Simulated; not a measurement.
# O8CoTa2S2, r2SCAN: a self-consistent calculation at fixed positions

Program: an electronic-structure code (development build), plane waves with its own PAW datasets. The cell is a known structure type with other elements put in, at an estimated volume. It was generated, and needn't be a real material.

## Input

Lengths are in Å, energies in eV and positions fractional. Keys for the starting density, mixing and convergence are left out.

```yaml
crystal:
  lattice:
    - [5.14811471, 0.0, 0.0]
    - [2.53639175, 5.32177916, 0.0]
    - [-0.15677194, 2.32454825, 5.69495429]
  atoms:
    - { symbol: O, position: [0.033, 0.2413, 0.9237] }
    - { symbol: O, position: [0.967, 0.7587, 0.0763] }
    - { symbol: Co, position: [0.5, 0.0, 0.0] }
    - { symbol: Ta, position: [0.7374, 0.5335, 0.6644] }
    - { symbol: Ta, position: [0.2626, 0.4665, 0.3356] }
    - { symbol: O, position: [0.5492, 0.2783, 0.6668] }
    - { symbol: O, position: [0.4508, 0.7217, 0.3332] }
    - { symbol: O, position: [0.9554, 0.726, 0.5409] }
    - { symbol: O, position: [0.0446, 0.274, 0.4591] }
    - { symbol: O, position: [0.4868, 0.7506, 0.8065] }
    - { symbol: O, position: [0.5132, 0.2494, 0.1935] }
    - { symbol: S, position: [0.977, 0.074, 0.257] }
    - { symbol: S, position: [0.023, 0.926, 0.743] }
kpoints:
  mp_grid: { grid: [4, 4, 3], shift: [0.0, 0.5, 0.5] }
magnetization:
  spin_polarized: false
scf:
  occupations: { method: cold, width: 0.0142 }
  lower_state_search: "off"
hamiltonian:
  pseudopotentials: { kind: paw }
  xc: r2scan
basis:
  ecutwfc: 500
```

## Result

- Free energy: -31373.3695 eV per cell, -2413.3361 eV per atom (its zero depends on the PAW datasets)
- Energy extrapolated to zero smearing: -31373.3696 eV per cell
- Valence electrons: 103
- k-points at the start of the run: 24
- Spin: not polarised

Electrons near each atom are the smooth valence density's integral over a sphere (radii in Å: O 0.95, Co 1.39, Ta 1.40, S 1.32). The spheres may overlap, only waves up to 11 Å⁻¹ are summed, and the values aren't ionic charges.

| Atom | Electrons |
|---|---|
| O 1 | 5.70 |
| O 2 | 5.70 |
| Co 3 | 16.14 |
| Ta 4 | 11.88 |
| Ta 5 | 11.88 |
| O 6 | 5.68 |
| O 7 | 5.68 |
| O 8 | 5.72 |
| O 9 | 5.72 |
| O 10 | 5.70 |
| O 11 | 5.70 |
| S 12 | 5.03 |
| S 13 | 5.03 |

Long-wave Fourier components of the smooth valence density, as its integral over the cell times exp(-iG·r), in electrons:

| h k l | d, Å | Re | Im |
|---|---|---|---|
| 0 0 1 | 5.695 | 1.80 | 0.00 |
| 0 1 0 | 4.927 | 0.74 | 0.00 |
| 0 1 1 | 4.709 | 21.1 | 0.00 |
| 1 1 0 | 4.567 | -9.67 | 0.00 |
| 1 0 0 | 4.557 | -8.37 | 0.00 |
| 1 0 -1 | 3.958 | 1.92 | 0.00 |
| 1 1 1 | 3.864 | 3.23 | 0.00 |
| 1 1 -1 | 3.323 | -25.8 | 0.00 |
| 1 0 1 | 3.259 | -24.7 | 0.00 |
| 0 1 -1 | 3.179 | 25.6 | 0.00 |
| 0 1 2 | 3.006 | 14.8 | 0.00 |
| 1 -1 -1 | 2.893 | -23.3 | 0.00 |
| 1 2 1 | 2.860 | -23.5 | 0.00 |
| 0 0 2 | 2.848 | 3.53 | 0.00 |

This state isn't known to be the ground state.
